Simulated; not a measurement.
# EuIn3F, a composed functional: a self-consistent calculation at fixed positions

Program: an electronic-structure code (development build), plane waves with its own PAW datasets. The cell is a known structure type with other elements put in, then strained and with its atoms displaced. It was generated, and needn't be a real material.

## Input

Lengths are in Å, energies in eV and positions fractional. Keys for the starting density, mixing and convergence are left out.

```yaml
crystal:
  lattice:
    - [-0.045043, 4.709128, 0.20212]
    - [4.458101, -0.045043, 0.029273]
    - [2.167112, 2.059884, -6.069807]
  atoms:
    - { symbol: Eu, position: [0.988459, 0.967129, 0.988432] }
    - { symbol: In, position: [0.572829, 0.54037, 0.804612] }
    - { symbol: In, position: [0.405749, 0.34925, 0.216673] }
    - { symbol: In, position: [0.78447, 0.208194, 0.495332] }
    - { symbol: F, position: [0.235087, 0.761234, 0.518088] }
kpoints:
  mp_grid: { grid: [4, 4, 3], shift: [0.0, 0.5, 0.0] }
magnetization:
  spin_polarized: false
scf:
  occupations: { method: fermi_dirac }
  lower_state_search: standard
hamiltonian:
  pseudopotentials: { kind: paw }
  xc: { exchange: r2scan, correlation: pbesol }
basis:
  ecutwfc: 500
```

## Result

- Free energy: -26457.5713 eV per cell, -5291.5143 eV per atom (its zero depends on the PAW datasets)
- Energy extrapolated to zero smearing: -26457.4796 eV per cell
- Valence electrons: 63
- k-points at the start of the run: 24
- Spin: not polarised

Electrons near each atom are the smooth valence density's integral over a sphere (radii in Å: Eu 1.40, In 1.40, F 0.96). The spheres may overlap, only waves up to 11 Å⁻¹ are summed, and the values aren't ionic charges.

| Atom | Electrons |
|---|---|
| Eu 1 | 14.63 |
| In 2 | 11.56 |
| In 3 | 11.52 |
| In 4 | 11.41 |
| F 5 | 6.65 |

Long-wave Fourier components of the smooth valence density, as its integral over the cell times exp(-iG·r), in electrons:

| h k l | d, Å | Re | Im |
|---|---|---|---|
| 0 0 1 | 6.168 | 2.56 | 1.08 |
| 1 0 0 | 4.521 | -1.94 | 3.12 |
| 1 0 1 | 4.266 | -3.58 | -1.40 |
| 0 1 0 | 4.211 | -0.14 | -5.88 |
| 0 1 1 | 4.173 | -6.41 | 2.22 |
| 1 -1 0 | 3.266 | 12.7 | -2.99 |
| 1 0 -1 | 3.236 | 11.0 | -1.56 |
| 1 1 1 | 3.200 | 10.5 | 8.70 |
| 0 0 2 | 3.084 | 10.1 | 2.36 |
| 0 1 -1 | 3.044 | 12.7 | 4.91 |
| 0 1 2 | 3.001 | 19.0 | 2.89 |
| 1 0 2 | 2.968 | 16.8 | 3.26 |
| 1 -1 -1 | 2.948 | 26.1 | -5.13 |
| 1 1 0 | 2.925 | 27.7 | 5.65 |

This state isn't known to be the ground state.
